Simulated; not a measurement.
# Ge4Zr4, PBE: a self-consistent calculation at fixed positions

Program: an electronic-structure code (development build), plane waves with its own PAW datasets. The cell is a known structure type with other elements put in, at an estimated volume. It was generated, and needn't be a real material.

## Input

Lengths are in Å, energies in eV and positions fractional. Keys for the starting density, mixing and convergence are left out.

```yaml
crystal:
  lattice:
    - [5.043178, 0.0, 0.0]
    - [0.0, 5.043178, 0.0]
    - [0.0, 0.0, 5.043178]
  atoms:
    - { symbol: Ge, position: [0.845, 0.845, 0.845] }
    - { symbol: Ge, position: [0.655, 0.155, 0.345] }
    - { symbol: Ge, position: [0.345, 0.655, 0.155] }
    - { symbol: Ge, position: [0.155, 0.345, 0.655] }
    - { symbol: Zr, position: [0.155, 0.155, 0.155] }
    - { symbol: Zr, position: [0.345, 0.845, 0.655] }
    - { symbol: Zr, position: [0.655, 0.345, 0.845] }
    - { symbol: Zr, position: [0.845, 0.655, 0.345] }
kpoints:
  mp_grid: { grid: [4, 4, 4], shift: [0.5, 0.5, 0.5] }
magnetization:
  spin_polarized: false
scf:
  occupations: { method: fermi_dirac, width: 0.0294 }
  lower_state_search: "off"
hamiltonian:
  pseudopotentials: { kind: paw }
  xc: pbe
basis:
  ecutwfc: 420
```

## Result

- Free energy: -33916.8126 eV per cell, -4239.6016 eV per atom (its zero depends on the PAW datasets)
- Energy extrapolated to zero smearing: -33916.8014 eV per cell
- Valence electrons: 104
- k-points at the start of the run: 4
- Spin: not polarised

Electrons near each atom are the smooth valence density's integral over a sphere (radii in Å: Ge 1.40, Zr 1.40). The spheres may overlap, only waves up to 11 Å⁻¹ are summed, and the values aren't ionic charges.

| Atom | Electrons |
|---|---|
| Ge 1 | 13.45 |
| Ge 2 | 13.45 |
| Ge 3 | 13.45 |
| Ge 4 | 13.45 |
| Zr 5 | 10.47 |
| Zr 6 | 10.47 |
| Zr 7 | 10.47 |
| Zr 8 | 10.47 |

Long-wave Fourier components of the smooth valence density, as the integral over the cell of the density times exp(-iG·r), in electrons:

| h k l | d, Å | Re | Im |
|---|---|---|---|
| 0 1 1 | 3.566 | 0.00 | 6.33 |
| 0 1 -1 | 3.566 | 0.00 | 6.33 |
| 1 0 1 | 3.566 | 0.00 | 6.33 |
| 1 0 -1 | 3.566 | 0.00 | -6.33 |
| 1 1 0 | 3.566 | 0.00 | 6.33 |
| 1 -1 0 | 3.566 | 0.00 | 6.33 |
| 1 1 1 | 2.912 | 10.8 | -8.66 |
| 1 1 -1 | 2.912 | 10.8 | 8.66 |
| 1 -1 1 | 2.912 | 10.8 | 8.66 |
| 1 -1 -1 | 2.912 | 10.8 | -8.66 |
| 0 0 2 | 2.522 | -19.7 | 0.00 |
| 0 2 0 | 2.522 | -19.7 | 0.00 |
| 2 0 0 | 2.522 | -19.7 | 0.00 |
| 0 1 2 | 2.255 | 0.00 | 8.55 |

This state isn't known to be the ground state.
